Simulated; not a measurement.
# S8Rb2Cu4Ta2, PBE: a self-consistent calculation at fixed positions

Program: an electronic-structure code (development build), plane waves with its own PAW datasets. The cell is a known structure type with other elements put in, at an estimated volume. It was generated, and needn't be a real material.

## Input

Lengths are in Å, energies in eV and positions fractional. Keys for the starting density, mixing and convergence are left out.

```yaml
crystal:
  lattice:
    - [5.50833, 0.0, 0.0]
    - [2.754165, -9.264129, 0.0]
    - [0.0, 0.0, -7.456626]
  atoms:
    - { symbol: S, position: [0.50617, 0.58206, 0.75] }
    - { symbol: S, position: [0.08823, 0.41794, 0.25] }
    - { symbol: Rb, position: [0.11458, 0.36584, 0.75] }
    - { symbol: Rb, position: [0.48042, 0.63416, 0.25] }
    - { symbol: Cu, position: [0.5649, 0.0, 0.0] }
    - { symbol: Cu, position: [0.5649, 0.0, 0.5] }
    - { symbol: Cu, position: [0.14978, 0.78764, 0.75] }
    - { symbol: Cu, position: [0.93742, 0.21236, 0.25] }
    - { symbol: Ta, position: [0.653, 0.78288, 0.75] }
    - { symbol: Ta, position: [0.43588, 0.21712, 0.25] }
    - { symbol: S, position: [0.89768, 0.78426, 0.00446] }
    - { symbol: S, position: [0.89768, 0.78426, 0.49554] }
    - { symbol: S, position: [0.68194, 0.21574, 0.99554] }
    - { symbol: S, position: [0.68194, 0.21574, 0.50446] }
    - { symbol: S, position: [0.30342, 0.99216, 0.75] }
    - { symbol: S, position: [0.29558, 0.00784, 0.25] }
kpoints:
  mp_grid: { grid: [4, 2, 3], shift: [0.0, 0.0, 0.5] }
magnetization:
  spin_polarized: false
scf:
  occupations: { method: fermi_dirac, width: 0.0483 }
  lower_state_search: "off"
hamiltonian:
  pseudopotentials: { kind: paw }
  xc: pbe
basis:
  ecutwfc: 420
```

## Result

- Free energy: -60130.4095 eV per cell, -3758.1506 eV per atom (its zero depends on the PAW datasets)
- Energy extrapolated to zero smearing: -60130.4095 eV per cell
- Valence electrons: 168
- k-points at the start of the run: 12
- Spin: not polarised

Electrons near each atom are the smooth valence density's integral over a sphere (radii in Å: S 1.32, Rb 1.40, Cu 1.40, Ta 1.40). The spheres may overlap, only waves up to 11 Å⁻¹ are summed, and the values aren't ionic charges.

| Atom | Electrons |
|---|---|
| S 1 | 5.40 |
| S 2 | 5.40 |
| Rb 3 | 7.44 |
| Rb 4 | 7.44 |
| Cu 5 | 18.77 |
| Cu 6 | 18.77 |
| Cu 7 | 18.77 |
| Cu 8 | 18.77 |
| Ta 9 | 11.51 |
| Ta 10 | 11.51 |
| S 11 | 5.43 |
| S 12 | 5.43 |
| S 13 | 5.43 |
| S 14 | 5.43 |
| S 15 | 5.46 |
| S 16 | 5.46 |

Long-wave Fourier components of the smooth valence density, as its integral over the cell times exp(-iG·r), in electrons:

| h k l | d, Å | Re | Im |
|---|---|---|---|
| 0 1 0 | 9.264 | 45.6 | 0.00 |
| 0 1 1 | 5.809 | -48.9 | 0.00 |
| 0 1 -1 | 5.809 | 48.9 | 0.00 |
| 1 0 0 | 5.280 | -22.1 | 8.42 |
| 1 1 0 | 5.280 | -22.1 | 8.42 |
| 0 2 0 | 4.632 | -17.5 | 0.00 |
| 1 0 1 | 4.309 | 9.44 | -0.21 |
| 1 0 -1 | 4.309 | -9.44 | 0.21 |
| 1 1 1 | 4.309 | -9.44 | 0.21 |
| 1 1 -1 | 4.309 | 9.44 | -0.21 |
| 1 2 0 | 4.111 | -34.5 | 15.9 |
| 1 -1 0 | 4.111 | -34.5 | 15.9 |
| 0 2 1 | 3.935 | -26.4 | 0.00 |
| 0 2 -1 | 3.935 | 26.4 | 0.00 |

This state isn't known to be the ground state.
